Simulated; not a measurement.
# GdGePd2, a composed functional: a self-consistent calculation at fixed positions

Program: an electronic-structure code (development build), plane waves with its own PAW datasets. The cell is a known structure type with other elements put in, then strained and with its atoms displaced. It was generated, and needn't be a real material.

## Input

Lengths are in Å, energies in eV and positions fractional. Keys for the starting density, mixing and convergence are left out.

```yaml
crystal:
  lattice:
    - [0.01779, 3.273648, 3.374776]
    - [3.363165, 0.009013, 3.383553]
    - [3.349129, 3.268389, 0.02305]
  atoms:
    - { symbol: Gd, position: [0.52471, 0.49635, 0.524269], spin: 7.0 }
    - { symbol: Ge, position: [0.007676, 0.997063, 0.02108] }
    - { symbol: Pd, position: [0.280692, 0.21868, 0.253316], spin: 1.0 }
    - { symbol: Pd, position: [0.724224, 0.773025, 0.734617], spin: 1.0 }
kpoints:
  mp_grid: { grid: [3, 3, 3], shift: [0, 0, 0] }
magnetization:
  spin_polarized: true
scf:
  occupations: { method: fermi_dirac }
hamiltonian:
  pseudopotentials: { kind: paw }
  xc:
    exchange: pbe
    correlation: pbe
    exx: { coeff: 0.307, omega: 0.292 }
basis:
  ecutwfc: 420
```

## Result

The hybrid ran on the mesh above. Its free energy and density were then corrected to a 5×5×5 mesh, by adding the change that a PBE run showed between the two meshes.

- Free energy: -27586.5319 eV per cell, -6896.6330 eV per atom (its zero depends on the PAW datasets)
- Valence electrons: 68
- k-points at the start of the run: 14
- Spin: collinear
- Total spin moment of the cell: about 7.2 μB

Electrons near each atom are the smooth valence density's integral over a sphere (radii in Å: Gd 1.40, Ge 1.40, Pd 1.40). The spheres may overlap, only waves up to 11 Å⁻¹ are summed, and the values aren't ionic charges. The spin moments are the program's own, from other spheres that don't overlap.

| Atom | Electrons | Spin moment, μB |
|---|---|---|
| Gd 1 | 15.76 | 7.04 |
| Ge 2 | 12.82 | 0.03 |
| Pd 3 | 17.39 | 0.03 |
| Pd 4 | 17.43 | 0.03 |

Long-wave Fourier components of the smooth valence density, as its integral over the cell times exp(-iG·r), in electrons:

| h k l | d, Å | Re | Im |
|---|---|---|---|
| 1 1 1 | 3.860 | 0.64 | 1.85 |
| 0 1 0 | 3.846 | 3.18 | 0.03 |
| 1 0 0 | 3.833 | -6.23 | 1.47 |
| 0 0 1 | 3.825 | -3.07 | 0.39 |
| 1 1 0 | 3.368 | -3.93 | -2.09 |
| 0 1 1 | 3.347 | -3.76 | -4.27 |
| 1 0 1 | 3.267 | -3.74 | -5.76 |
| 1 2 1 | 2.385 | 34.7 | -1.89 |
| 1 0 -1 | 2.363 | 34.8 | -0.32 |
| 2 1 1 | 2.350 | 33.2 | -4.53 |
| 0 1 -1 | 2.340 | 33.8 | 2.40 |
| 1 1 2 | 2.339 | 33.2 | -4.16 |
| 1 -1 0 | 2.337 | 33.2 | -2.67 |
| 2 2 1 | 2.032 | 0.05 | 1.20 |

This state isn't known to be the ground state.
